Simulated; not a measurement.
# Tl2Se4Al2, PBE: a self-consistent calculation at fixed positions

Program: an electronic-structure code (development build), plane waves with its own PAW datasets. The cell is strained, with displaced atoms. It was generated, and needn't be a real material.

## Input

Lengths are in Å, energies in eV and positions fractional. Keys for the starting density, mixing and convergence are left out.

```yaml
crystal:
  lattice:
    - [-0.091677, -0.052053, 6.321988]
    - [4.109899, -4.312553, 3.135525]
    - [4.232873, 4.343849, -3.253379]
  atoms:
    - { symbol: Tl, position: [0.246897, 0.947425, 0.958267] }
    - { symbol: Tl, position: [0.725218, 0.008131, 0.984089] }
    - { symbol: Se, position: [0.702079, 0.492242, 0.82703] }
    - { symbol: Se, position: [0.227375, 0.187813, 0.518848] }
    - { symbol: Se, position: [0.391317, 0.49671, 0.194989] }
    - { symbol: Se, position: [0.8141, 0.885965, 0.522434] }
    - { symbol: Al, position: [0.815382, 0.449046, 0.463974] }
    - { symbol: Al, position: [0.193696, 0.561694, 0.488719] }
kpoints:
  mp_grid: { grid: [4, 3, 3], shift: [0.5, 0.5, 0.0] }
magnetization:
  spin_polarized: false
scf:
  occupations: { method: fermi_dirac }
  lower_state_search: "off"
hamiltonian:
  pseudopotentials: { kind: paw }
  xc: pbe
basis:
  ecutwfc: 420
```

## Result

- Free energy: -45843.5517 eV per cell, -5730.4440 eV per atom (its zero depends on the PAW datasets)
- Energy extrapolated to zero smearing: -45843.5505 eV per cell
- Valence electrons: 96
- k-points at the start of the run: 18
- Spin: not polarised

Electrons near each atom are the smooth valence density's integral over a sphere (radii in Å: Tl 1.40, Se 1.40, Al 1.40). The spheres may overlap, only waves up to 11 Å⁻¹ are summed, and the values aren't ionic charges.

| Atom | Electrons |
|---|---|
| Tl 1 | 11.18 |
| Tl 2 | 11.17 |
| Se 3 | 14.85 |
| Se 4 | 15.08 |
| Se 5 | 15.00 |
| Se 6 | 14.92 |
| Al 7 | 2.13 |
| Al 8 | 1.93 |

Long-wave Fourier components of the smooth valence density, as its integral over the cell times exp(-iG·r), in electrons:

| h k l | d, Å | Re | Im |
|---|---|---|---|
| 0 0 1 | 6.009 | 0.52 | 6.26 |
| 0 1 0 | 5.967 | 4.88 | -1.80 |
| 1 1 -1 | 5.132 | 4.05 | -1.37 |
| 1 0 -1 | 5.107 | 2.88 | -2.79 |
| 1 0 0 | 5.055 | -7.68 | 3.39 |
| 1 1 0 | 4.969 | 1.44 | 2.56 |
| 0 1 -1 | 4.302 | -5.03 | -0.67 |
| 0 1 1 | 4.170 | -5.72 | 11.4 |
| 1 1 -2 | 3.318 | -38.5 | 4.42 |
| 1 0 -2 | 3.281 | 25.6 | -2.02 |
| 1 2 -1 | 3.266 | 35.6 | -11.6 |
| 1 -1 0 | 3.263 | 29.0 | -1.63 |
| 1 -1 -1 | 3.247 | -37.0 | -0.71 |
| 1 0 1 | 3.239 | -27.5 | 9.76 |

This state isn't known to be the ground state.
